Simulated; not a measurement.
# Sc, a composed functional: a self-consistent calculation at fixed positions

Program: an electronic-structure code (development build), plane waves with its own PAW datasets. The system is an isolated atom, molecule or cluster in a periodic box.

## Input

Lengths are in Å, energies in eV and positions fractional. Keys for the starting density, mixing and convergence are left out.

```yaml
crystal:
  lattice:
    - [10.213817, 0.0, 0.0]
    - [0.0, 10.213817, 0.0]
    - [0.0, 0.0, 10.213817]
  atoms:
    - { symbol: Sc, position: [0.5, 0.5, 0.5], spin: 1.0 }
kpoints:
  mp_grid: { grid: [1, 1, 1], shift: [0, 0, 0] }
magnetization:
  spin_polarized: true
scf:
  occupations: { method: fermi_dirac }
hamiltonian:
  pseudopotentials: { kind: paw }
  xc:
    exchange: pbe
    correlation: pbe
    exx: { coeff: 0.176, omega: 0.137 }
basis:
  ecutwfc: 420
```

## Result

- Free energy: -2132.1706 eV per cell, -2132.1706 eV per atom (its zero depends on the PAW datasets)
- Energy extrapolated to zero smearing: -2132.1705 eV per cell
- Valence electrons: 11
- k-points at the start of the run: 1
- Spin: collinear
- Total spin moment of the cell: about 1.0 μB

Electrons near each atom are the smooth valence density's integral over a sphere (radii in Å: Sc 1.40). The spheres may overlap, only waves up to 11 Å⁻¹ are summed, and the values aren't ionic charges. The spin moments are the program's own, from other spheres that don't overlap.

| Atom | Electrons | Spin moment, μB |
|---|---|---|
| Sc 1 | 9.22 | 1.00 |

Long-wave Fourier components of the smooth valence density, as its integral over the cell times exp(-iG·r), in electrons:

| h k l | d, Å | Re | Im |
|---|---|---|---|
| 0 0 1 | 10.214 | -10.2 | 0.00 |
| 0 1 0 | 10.214 | -10.2 | 0.00 |
| 1 0 0 | 10.214 | -10.2 | 0.00 |
| 0 1 1 | 7.222 | 9.55 | 0.00 |
| 0 1 -1 | 7.222 | 9.55 | 0.00 |
| 1 0 1 | 7.222 | 9.57 | 0.00 |
| 1 0 -1 | 7.222 | 9.57 | 0.00 |
| 1 1 0 | 7.222 | 9.57 | 0.00 |
| 1 -1 0 | 7.222 | 9.57 | 0.00 |
| 1 1 1 | 5.897 | -9.01 | 0.00 |
| 1 1 -1 | 5.897 | -9.01 | 0.00 |
| 1 -1 1 | 5.897 | -9.01 | 0.00 |
| 1 -1 -1 | 5.897 | -9.01 | 0.00 |
| 0 0 2 | 5.107 | 8.55 | 0.00 |

This state isn't known to be the ground state.
